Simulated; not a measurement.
# Mn8Er4, PBEsol: a self-consistent calculation at fixed positions

Program: an electronic-structure code (development build), plane waves with its own PAW datasets. The cell is strained, with displaced atoms. It was generated, and needn't be a real material.

## Input

Lengths are in Å, energies in eV and positions fractional. Keys for the starting density, mixing and convergence are left out.

```yaml
crystal:
  lattice:
    - [2.653276, 4.558332, 0.034698]
    - [-2.715332, 4.59416, -0.002324]
    - [0.060437, 0.030512, 8.735831]
  atoms:
    - { symbol: Mn, position: [0.02785, 0.004778, 0.028674] }
    - { symbol: Mn, position: [0.03515, 0.998088, 0.502262] }
    - { symbol: Mn, position: [0.77901, 0.818379, 0.24797] }
    - { symbol: Mn, position: [0.153859, 0.659686, 0.746467] }
    - { symbol: Mn, position: [0.282464, 0.91111, 0.251122] }
    - { symbol: Mn, position: [0.138834, 0.130564, 0.744189] }
    - { symbol: Mn, position: [0.860082, 0.283001, 0.231837] }
    - { symbol: Mn, position: [0.682017, 0.122125, 0.759569] }
    - { symbol: Er, position: [0.302659, 0.322735, 0.033385] }
    - { symbol: Er, position: [0.679842, 0.656347, 0.54964] }
    - { symbol: Er, position: [0.348335, 0.310271, 0.421325] }
    - { symbol: Er, position: [0.660037, 0.676578, 0.933642] }
kpoints:
  mp_grid: { grid: [4, 4, 2], shift: [0.5, 0.5, 0.0] }
magnetization:
  spin_polarized: false
scf:
  occupations: { method: fermi_dirac }
  lower_state_search: "off"
hamiltonian:
  pseudopotentials: { kind: paw }
  xc: pbesol
basis:
  ecutwfc: 420
```

## Result

- Free energy: -78834.5439 eV per cell, -6569.5453 eV per atom (its zero depends on the PAW datasets)
- Energy extrapolated to zero smearing: -78833.2686 eV per cell
- Valence electrons: 208
- k-points at the start of the run: 16
- Spin: not polarised

Electrons near each atom are the smooth valence density's integral over a sphere (radii in Å: Mn 1.40, Er 1.40). The spheres may overlap, only waves up to 11 Å⁻¹ are summed, and the values aren't ionic charges.

| Atom | Electrons |
|---|---|
| Mn 1 | 14.76 |
| Mn 2 | 14.53 |
| Mn 3 | 14.43 |
| Mn 4 | 14.43 |
| Mn 5 | 14.94 |
| Mn 6 | 14.56 |
| Mn 7 | 14.85 |
| Mn 8 | 14.44 |
| Er 9 | 20.15 |
| Er 10 | 20.07 |
| Er 11 | 20.09 |
| Er 12 | 20.10 |

Long-wave Fourier components of the smooth valence density, as its integral over the cell times exp(-iG·r), in electrons:

| h k l | d, Å | Re | Im |
|---|---|---|---|
| 0 0 1 | 8.735 | 2.75 | -1.69 |
| 0 1 0 | 4.658 | 17.3 | -3.58 |
| 1 0 0 | 4.603 | 9.25 | -4.01 |
| 1 1 0 | 4.576 | -6.74 | -11.7 |
| 0 0 2 | 4.367 | 1.77 | 2.63 |
| 0 1 -1 | 4.124 | 8.89 | 3.15 |
| 1 0 1 | 4.099 | -1.42 | -1.80 |
| 0 1 1 | 4.096 | -8.62 | -8.65 |
| 1 1 1 | 4.065 | -7.70 | 4.05 |
| 1 0 -1 | 4.046 | 5.32 | -2.13 |
| 1 1 -1 | 4.042 | 2.45 | -4.38 |
| 0 1 -2 | 3.199 | -22.3 | 4.96 |
| 1 0 2 | 3.193 | -12.2 | -19.7 |
| 0 1 2 | 3.173 | -18.4 | -5.00 |

This state isn't known to be the ground state.
